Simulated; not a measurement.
# Na3Cd2Hg2K, r2SCAN: a self-consistent calculation at fixed positions

Program: an electronic-structure code (development build), plane waves with its own PAW datasets. The cell is a crystal's, with a point defect. It was generated, and needn't be a real material.

## Input

Lengths are in Å, energies in eV and positions fractional. Keys for the starting density, mixing and convergence are left out.

```yaml
crystal:
  lattice:
    - [-3.799075, 0.050542, 3.600995]
    - [3.815716, 0.12944, 3.617636]
    - [0.078897, 7.398004, 0.179982]
  atoms:
    - { symbol: Na, position: [0.987172, 0.895083, 0.486842] }
    - { symbol: Na, position: [0.464024, 0.472352, 0.047865] }
    - { symbol: Cd, position: [0.13089, 0.505937, 0.752827] }
    - { symbol: Cd, position: [0.613045, 0.035293, 0.301421] }
    - { symbol: Hg, position: [0.992132, 0.993419, 0.006507] }
    - { symbol: Hg, position: [0.491069, 0.475096, 0.547944] }
    - { symbol: K, position: [0.996551, 0.505741, 0.2438] }
    - { symbol: Na, position: [0.522301, 0.96623, 0.750459] }
kpoints:
  mp_grid: { grid: [4, 4, 3], shift: [0.0, 0.0, 0.0] }
magnetization:
  spin_polarized: false
scf:
  occupations: { method: fermi_dirac, width: 0.0534 }
  lower_state_search: "off"
hamiltonian:
  pseudopotentials: { kind: paw }
  xc: r2scan
basis:
  ecutwfc: 500
```

## Result

- Free energy: -50199.4382 eV per cell, -6274.9298 eV per atom (its zero depends on the PAW datasets)
- Energy extrapolated to zero smearing: -50199.4238 eV per cell
- Valence electrons: 116
- k-points at the start of the run: 26
- Spin: not polarised

Electrons near each atom are the smooth valence density's integral over a sphere (radii in Å: Na 1.40, Cd 1.40, Hg 1.40, K 1.40). The spheres may overlap, only waves up to 11 Å⁻¹ are summed, and the values aren't ionic charges.

| Atom | Electrons |
|---|---|
| Na 1 | 8.39 |
| Na 2 | 8.30 |
| Cd 3 | 18.88 |
| Cd 4 | 18.76 |
| Hg 5 | 18.59 |
| Hg 6 | 18.72 |
| K 7 | 7.94 |
| Na 8 | 8.30 |

Long-wave Fourier components of the smooth valence density, as its integral over the cell times exp(-iG·r), in electrons:

| h k l | d, Å | Re | Im |
|---|---|---|---|
| 0 0 1 | 7.390 | -4.77 | 2.98 |
| 0 1 0 | 5.246 | -1.09 | 0.27 |
| 1 0 0 | 5.226 | -1.90 | -1.36 |
| 0 1 1 | 4.383 | 7.60 | -22.9 |
| 1 0 1 | 4.311 | 41.7 | 0.91 |
| 1 0 -1 | 4.225 | -0.28 | -9.26 |
| 0 1 -1 | 4.180 | 16.4 | 19.2 |
| 1 -1 0 | 3.807 | 5.44 | 15.3 |
| 0 0 2 | 3.695 | -0.95 | -2.96 |
| 1 1 0 | 3.606 | 8.37 | 34.9 |
| 1 -1 -1 | 3.413 | 11.5 | 1.71 |
| 1 -1 1 | 3.356 | -1.10 | 5.29 |
| 1 1 1 | 3.305 | 5.16 | -8.60 |
| 1 1 -1 | 3.180 | 3.02 | -5.12 |

This state isn't known to be the ground state.
